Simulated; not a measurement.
# V2Zr2Si2, r2SCAN0: a self-consistent calculation at fixed positions

Program: an electronic-structure code (development build), plane waves with its own PAW datasets. The cell matches entry 9008332 of the Crystallography Open Database, at 1.024 times its volume per atom.

## Input

Lengths are in Å, energies in eV and positions fractional. Keys for the starting density, mixing and convergence are left out.

```yaml
crystal:
  lattice:
    - [3.724794, 0.0, 0.0]
    - [0.0, 3.724794, 0.0]
    - [0.0, 0.0, 7.270153]
  atoms:
    - { symbol: V, position: [0.0, 0.0, 0.0] }
    - { symbol: V, position: [0.5, 0.5, 0.0] }
    - { symbol: Zr, position: [0.5, 0.0, 0.64] }
    - { symbol: Zr, position: [0.0, 0.5, 0.36] }
    - { symbol: Si, position: [0.5, 0.0, 0.255] }
    - { symbol: Si, position: [0.0, 0.5, 0.745] }
kpoints:
  mp_grid: { grid: [3, 3, 2], shift: [0, 0, 0] }
magnetization:
  spin_polarized: false
scf:
  occupations: { method: gaussian, width: 0.0954 }
hamiltonian:
  pseudopotentials: { kind: paw }
  xc: r2scan0
basis:
  ecutwfc: 500
```

## Result

The hybrid ran on the mesh above. Its free energy and density were then corrected to a 5×5×3 mesh, by adding the change that an r2SCAN run showed between the two meshes.

- Free energy: -15501.1330 eV per cell, -2583.5222 eV per atom (its zero depends on the PAW datasets)
- Valence electrons: 58
- k-points at the start of the run: 6
- Spin: not polarised

Electrons near each atom are the smooth valence density's integral over a sphere (radii in Å: V 1.40, Zr 1.40, Si 1.40). The spheres may overlap, only waves up to 11 Å⁻¹ are summed, and the values aren't ionic charges.

| Atom | Electrons |
|---|---|
| V 1 | 12.27 |
| V 2 | 12.27 |
| Zr 3 | 9.99 |
| Zr 4 | 9.99 |
| Si 5 | 3.70 |
| Si 6 | 3.70 |

Long-wave Fourier components of the smooth valence density, as its integral over the cell times exp(-iG·r), in electrons:

| h k l | d, Å | Re | Im |
|---|---|---|---|
| 0 0 1 | 7.270 | 10.3 | 0.00 |
| 0 0 2 | 3.635 | 12.8 | 0.00 |
| 0 1 1 | 3.315 | 0.00 | 7.28 |
| 0 1 -1 | 3.315 | 0.00 | -7.28 |
| 1 0 1 | 3.315 | 0.00 | -7.28 |
| 1 0 -1 | 3.315 | 0.00 | 7.28 |
| 1 1 0 | 2.634 | 3.61 | 0.00 |
| 1 -1 0 | 2.634 | 3.61 | 0.00 |
| 0 1 2 | 2.602 | 0.00 | -9.36 |
| 0 1 -2 | 2.602 | 0.00 | 9.36 |
| 1 0 2 | 2.602 | 0.00 | 9.36 |
| 1 0 -2 | 2.602 | 0.00 | -9.36 |
| 1 1 1 | 2.476 | 19.7 | 0.00 |
| 1 1 -1 | 2.476 | 19.7 | 0.00 |

This state isn't known to be the ground state.
